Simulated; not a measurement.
# Ca2IP, a composed functional: a self-consistent calculation at fixed positions

Program: an electronic-structure code (development build), plane waves with its own PAW datasets. The cell is strained, with displaced atoms. It was generated, and needn't be a real material.

## Input

Lengths are in Å, energies in eV and positions fractional. Keys for the starting density, mixing and convergence are left out.

```yaml
crystal:
  lattice:
    - [4.25268, 0.00066, 0.003365]
    - [-2.125768, 3.66985, -0.004253]
    - [-2.120375, 1.217969, 7.281896]
  atoms:
    - { symbol: Ca, position: [0.304185, 0.776639, 0.720488] }
    - { symbol: Ca, position: [0.800425, 0.310898, 0.303789] }
    - { symbol: I, position: [0.02746, 0.032183, 0.989007] }
    - { symbol: P, position: [0.411719, 0.462247, 0.485943] }
kpoints:
  mp_grid: { grid: [3, 3, 2], shift: [0, 0, 0] }
magnetization:
  spin_polarized: false
scf:
  occupations: { method: fermi_dirac }
hamiltonian:
  pseudopotentials: { kind: paw }
  xc: { exchange: pbesol, correlation: pbesol, exx: { coeff: 0.258 } }
basis:
  ecutwfc: 420
```

## Result

The hybrid ran on the mesh above. Its free energy and density were then corrected to a 5×5×3 mesh, by adding the change that a PBEsol run showed between the two meshes.

- Free energy: -11813.5199 eV per cell, -2953.3800 eV per atom (its zero depends on the PAW datasets)
- Valence electrons: 42
- k-points at the start of the run: 10
- Spin: not polarised

Electrons near each atom are the smooth valence density's integral over a sphere (radii in Å: Ca 1.40, I 1.40, P 1.39). The spheres may overlap, only waves up to 11 Å⁻¹ are summed, and the values aren't ionic charges.

| Atom | Electrons |
|---|---|
| Ca 1 | 8.43 |
| Ca 2 | 8.54 |
| I 3 | 15.20 |
| P 4 | 4.59 |

Long-wave Fourier components of the smooth valence density, as the integral over the cell of the density times exp(-iG·r), in electrons:

| h k l | d, Å | Re | Im |
|---|---|---|---|
| 0 0 1 | 7.284 | 6.25 | 1.00 |
| 0 0 2 | 3.642 | 3.27 | 3.83 |
| 1 0 0 | 3.630 | 9.11 | -3.44 |
| 1 -1 -1 | 3.627 | 13.9 | -0.98 |
| 0 1 0 | 3.620 | 7.51 | -2.64 |
| 1 -1 0 | 3.489 | 1.39 | 1.82 |
| 1 0 -1 | 3.487 | 1.65 | 1.43 |
| 0 1 1 | 3.478 | 2.73 | 3.34 |
| 1 0 1 | 3.053 | 21.8 | -4.17 |
| 1 -1 -2 | 3.049 | 21.1 | 0.09 |
| 0 1 -1 | 3.049 | 22.8 | -4.65 |
| 1 -1 1 | 2.818 | 9.61 | 0.14 |
| 1 0 -2 | 2.814 | 13.0 | -4.47 |
| 0 1 2 | 2.809 | 13.9 | -3.78 |

This state isn't known to be the ground state.
